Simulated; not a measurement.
# C8B4N4, r2SCAN: a self-consistent calculation at fixed positions

Program: an electronic-structure code (development build), plane waves with its own PAW datasets. The cell is a slab in vacuum. It was generated, and needn't be a real material.

## Input

Lengths are in Å, energies in eV and positions fractional. Keys for the starting density, mixing and convergence are left out.

```yaml
crystal:
  lattice:
    - [3.412521, 0.0, 0.0]
    - [-0.309144, -4.925114, 0.0]
    - [0.0, 0.0, 13.261251]
  atoms:
    - { symbol: C, position: [0.230279, 0.589181, 0.054444] }
    - { symbol: C, position: [0.330534, 0.109587, 0.239531] }
    - { symbol: C, position: [0.715972, 0.834963, 0.143509] }
    - { symbol: C, position: [0.793366, 0.401146, 0.335316] }
    - { symbol: B, position: [0.77065, 0.370833, 0.145151] }
    - { symbol: B, position: [0.801285, 0.879041, 0.329326] }
    - { symbol: B, position: [0.291164, 0.085352, 0.0425] }
    - { symbol: B, position: [0.281838, 0.622535, 0.249462] }
    - { symbol: "N", position: [0.034338, 0.373721, 0.046475] }
    - { symbol: "N", position: [0.036329, 0.915392, 0.229566] }
    - { symbol: "N", position: [0.969541, 0.870436, 0.060125] }
    - { symbol: "N", position: [0.059911, 0.368308, 0.242364] }
    - { symbol: C, position: [0.497213, 0.134645, 0.147714] }
    - { symbol: C, position: [0.514533, 0.612041, 0.323905] }
    - { symbol: C, position: [0.483513, 0.621391, 0.149201] }
    - { symbol: C, position: [0.537416, 0.144892, 0.32099] }
kpoints:
  mp_grid: { grid: [5, 4, 1], shift: [0.5, 0.5, 0.0] }
magnetization:
  spin_polarized: false
scf:
  occupations: { method: cold, width: 0.0496 }
  lower_state_search: "off"
hamiltonian:
  pseudopotentials: { kind: paw }
  xc: r2scan
basis:
  ecutwfc: 500
```

## Result

- Free energy: -4158.3531 eV per cell, -259.8971 eV per atom (its zero depends on the PAW datasets)
- Energy extrapolated to zero smearing: -4158.3532 eV per cell
- Valence electrons: 64
- k-points at the start of the run: 10
- Spin: not polarised

Electrons near each atom are the smooth valence density's integral over a sphere (radii in Å: C 1.06, B 1.15, N 1.02). The spheres may overlap, only waves up to 11 Å⁻¹ are summed, and the values aren't ionic charges.

| Atom | Electrons |
|---|---|
| C 1 | 4.79 |
| C 2 | 5.60 |
| C 3 | 5.03 |
| C 4 | 4.39 |
| B 5 | 4.29 |
| B 6 | 3.55 |
| B 7 | 3.49 |
| B 8 | 5.19 |
| N 9 | 5.59 |
| N 10 | 5.62 |
| N 11 | 5.36 |
| N 12 | 5.52 |
| C 13 | 5.02 |
| C 14 | 4.75 |
| C 15 | 5.18 |
| C 16 | 4.73 |

Long-wave Fourier components of the smooth valence density, as the integral over the cell of the density times exp(-iG·r), in electrons:

| h k l | d, Å | Re | Im |
|---|---|---|---|
| 0 0 1 | 13.261 | 18.7 | -46.1 |
| 0 0 2 | 6.631 | -13.8 | -13.1 |
| 0 1 0 | 4.925 | -0.99 | -0.75 |
| 0 1 1 | 4.617 | -0.53 | 1.47 |
| 0 1 -1 | 4.617 | 1.36 | 1.49 |
| 0 0 3 | 4.420 | 5.25 | -0.91 |
| 0 1 2 | 3.954 | 0.74 | -0.22 |
| 0 1 -2 | 3.954 | -3.95 | 3.57 |
| 1 0 0 | 3.406 | 2.48 | -1.31 |
| 0 0 4 | 3.315 | 2.27 | -11.3 |
| 1 0 1 | 3.299 | 5.46 | -3.05 |
| 1 0 -1 | 3.299 | 5.65 | -4.63 |
| 0 1 3 | 3.290 | -0.77 | 0.00 |
| 0 1 -3 | 3.290 | -5.76 | -3.48 |

This state isn't known to be the ground state.
